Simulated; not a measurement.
# AlP, r2SCAN: a self-consistent calculation at fixed positions

Program: an electronic-structure code (development build), plane waves with its own PAW datasets. The cell matches entry 1011301 of the Crystallography Open Database, at 1.030 times its volume per atom.

## Input

Lengths are in Å, energies in eV and positions fractional. Keys for the starting density, mixing and convergence are left out.

```yaml
crystal:
  lattice:
    - [0.0, 2.737234, 2.737234]
    - [2.737234, 0.0, 2.737234]
    - [2.737234, 2.737234, 0.0]
  atoms:
    - { symbol: Al, position: [0.0, 0.0, 0.0] }
    - { symbol: P, position: [0.25, 0.25, 0.25] }
kpoints:
  mp_grid: { grid: [6, 6, 6], shift: [0.0, 0.0, 0.0] }
magnetization:
  spin_polarized: false
scf:
  occupations: { method: fermi_dirac }
  lower_state_search: "off"
hamiltonian:
  pseudopotentials: { kind: paw }
  xc: r2scan
basis:
  ecutwfc: 500
```

## Result

- Free energy: -1301.0597 eV per cell, -650.5299 eV per atom (its zero depends on the PAW datasets)
- Energy extrapolated to zero smearing: -1301.0597 eV per cell
- Valence electrons: 8
- k-points at the start of the run: 16
- Spin: not polarised

Electrons near each atom are the smooth valence density's integral over a sphere (radii in Å: Al 1.40, P 1.39). The spheres may overlap, only waves up to 11 Å⁻¹ are summed, and the values aren't ionic charges.

| Atom | Electrons |
|---|---|
| Al 1 | 2.29 |
| P 2 | 4.79 |

Long-wave Fourier components of the smooth valence density, as its integral over the cell times exp(-iG·r), in electrons:

| h k l | d, Å | Re | Im |
|---|---|---|---|
| 0 0 1 | 3.161 | 0.58 | -2.10 |
| 0 1 0 | 3.161 | 0.58 | -2.10 |
| 1 0 0 | 3.161 | 0.58 | -2.10 |
| 1 1 1 | 3.161 | 0.58 | 2.10 |
| 0 1 1 | 2.737 | -1.16 | 0.00 |
| 1 0 1 | 2.737 | -1.16 | 0.00 |
| 1 1 0 | 2.737 | -1.16 | 0.00 |
| 0 1 -1 | 1.935 | 0.07 | 0.00 |
| 1 0 -1 | 1.935 | 0.07 | 0.00 |
| 1 1 2 | 1.935 | 0.07 | 0.00 |
| 1 2 1 | 1.935 | 0.07 | 0.00 |
| 1 -1 0 | 1.935 | 0.07 | 0.00 |
| 2 1 1 | 1.935 | 0.07 | 0.00 |
| 0 1 2 | 1.651 | -0.21 | -0.18 |

This state isn't known to be the ground state.
